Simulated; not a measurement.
# N2, r2SCAN: a self-consistent calculation at fixed positions

Program: an electronic-structure code (development build), plane waves with its own PAW datasets. The cell is a crystal's, with a point defect. It was generated, and needn't be a real material.

## Input

Lengths are in Å, energies in eV and positions fractional. Keys for the starting density, mixing and convergence are left out.

```yaml
crystal:
  lattice:
    - [-0.00728, 3.849473, 0.026102]
    - [3.941657, -0.00728, -0.040312]
    - [2.000409, 1.899586, -3.137042]
  atoms:
    - { symbol: "N", position: [0.413907, 0.402033, 0.197864] }
    - { symbol: "N", position: [0.590566, 0.557366, 0.826164] }
kpoints:
  mp_grid: { grid: [6, 5, 6], shift: [0.0, 0.5, 0.0] }
magnetization:
  spin_polarized: false
scf:
  occupations: { method: fermi_dirac }
  lower_state_search: "off"
hamiltonian:
  pseudopotentials: { kind: paw }
  xc: r2scan
basis:
  ecutwfc: 500
```

## Result

- Free energy: -769.2560 eV per cell, -384.6280 eV per atom (its zero depends on the PAW datasets)
- Energy extrapolated to zero smearing: -769.2560 eV per cell
- Valence electrons: 10
- k-points at the start of the run: 92
- Spin: not polarised

Electrons near each atom are the smooth valence density's integral over a sphere (radii in Å: N 1.02). The spheres may overlap, only waves up to 11 Å⁻¹ are summed, and the values aren't ionic charges.

| Atom | Electrons |
|---|---|
| N 1 | 5.26 |
| N 2 | 5.26 |

Long-wave Fourier components of the smooth valence density, as its integral over the cell times exp(-iG·r), in electrons:

| h k l | d, Å | Re | Im |
|---|---|---|---|
| 0 1 1 | 3.367 | -5.37 | -0.28 |
| 0 1 0 | 3.304 | -6.04 | -0.77 |
| 1 0 0 | 3.299 | -5.83 | 0.08 |
| 1 0 1 | 3.259 | -5.53 | 0.50 |
| 0 0 1 | 3.129 | 2.45 | -0.18 |
| 1 -1 0 | 2.759 | 5.95 | -0.85 |
| 1 1 1 | 2.749 | 5.95 | 0.23 |
| 1 -1 -1 | 2.095 | 1.31 | -0.09 |
| 1 1 2 | 2.070 | 1.06 | -0.04 |
| 1 1 0 | 2.060 | 2.01 | 0.23 |
| 1 -1 1 | 2.045 | 1.74 | -0.38 |
| 0 2 1 | 1.970 | 3.82 | 0.69 |
| 2 0 1 | 1.925 | 3.78 | -0.39 |
| 0 1 2 | 1.860 | 0.88 | -0.02 |

This state isn't known to be the ground state.
